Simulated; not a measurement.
# RuO2Ag2, PBE with spin-orbit coupling: a self-consistent calculation at fixed positions

Program: an electronic-structure code (development build), plane waves with its own PAW datasets. The cell is a known structure type with other elements put in, at an estimated volume. It was generated, and needn't be a real material.

## Input

Lengths are in Å, energies in eV and positions fractional. Keys for the starting density, mixing and convergence are left out.

```yaml
crystal:
  lattice:
    - [0.0, 2.97241, 0.0]
    - [4.501283, 0.0, 0.0]
    - [2.250642, 1.486205, -4.890231]
  atoms:
    - { symbol: Ru, position: [0.0, 0.0, 0.0], spin: 2, spin_axis: [0.403, 0.26612, -0.87565] }
    - { symbol: O, position: [0.3627, 0.8627, 0.2746] }
    - { symbol: O, position: [0.6373, 0.1373, 0.7254] }
    - { symbol: Ag, position: [0.35758, 0.35758, 0.28484] }
    - { symbol: Ag, position: [0.64242, 0.64242, 0.71516] }
kpoints:
  mp_grid: { grid: [6, 5, 4], shift: [0.0, 0.0, 0.5] }
magnetization:
  noncollinear: true
  spin_orbit: true
scf:
  occupations: { method: fermi_dirac, width: 0.0463 }
hamiltonian:
  pseudopotentials: { kind: paw_fr }
  xc: pbe
basis:
  ecutwfc: 420
```

## Result

- Free energy: -22196.4878 eV per cell, -4439.2976 eV per atom (its zero depends on the PAW datasets)
- Energy extrapolated to zero smearing: -22196.4769 eV per cell
- Valence electrons: 66
- k-points at the start of the run: 60
- Spin: spinor wavefunctions
- Total spin moment of the cell: about (0.0, 0.0, -1.9) μB

Electrons near each atom are the smooth valence density's integral over a sphere (radii in Å: Ru 1.40, O 0.95, Ag 1.40). The spheres may overlap, only waves up to 11 Å⁻¹ are summed, and the values aren't ionic charges. The spin moments are the program's own, under a smooth weight round each atom that overlaps its neighbours', so an atom can show some of a neighbour's spin and they needn't add up to the total.

| Atom | Electrons | Spin moment (x, y, z), μB |
|---|---|---|
| Ru 1 | 15.46 | -0.02, -0.01, -1.23 |
| O 2 | 5.67 | -0.01, 0.00, -0.30 |
| O 3 | 5.67 | -0.01, 0.00, -0.30 |
| Ag 4 | 18.05 | 0.00, 0.00, -0.05 |
| Ag 5 | 18.05 | 0.00, 0.00, -0.05 |

Long-wave Fourier components of the smooth valence density, as its integral over the cell times exp(-iG·r), in electrons:

| h k l | d, Å | Re | Im |
|---|---|---|---|
| 0 0 1 | 4.890 | 4.39 | 0.00 |
| 0 1 1 | 4.089 | -0.38 | 0.00 |
| 0 1 0 | 4.089 | -0.38 | 0.00 |
| 1 0 0 | 2.844 | -11.5 | 0.00 |
| 1 0 1 | 2.844 | -11.5 | 0.00 |
| 0 1 2 | 2.640 | 22.0 | 0.00 |
| 0 1 -1 | 2.640 | 22.0 | 0.00 |
| 1 1 1 | 2.480 | 21.8 | 0.00 |
| 1 -1 0 | 2.480 | 21.8 | 0.00 |
| 0 0 2 | 2.445 | -18.6 | 0.00 |
| 0 2 1 | 2.251 | 33.3 | 0.00 |
| 1 1 2 | 2.212 | 3.75 | 0.00 |
| 1 -1 -1 | 2.212 | 3.75 | 0.00 |
| 1 1 0 | 2.212 | 3.75 | 0.00 |

This state isn't known to be the ground state.
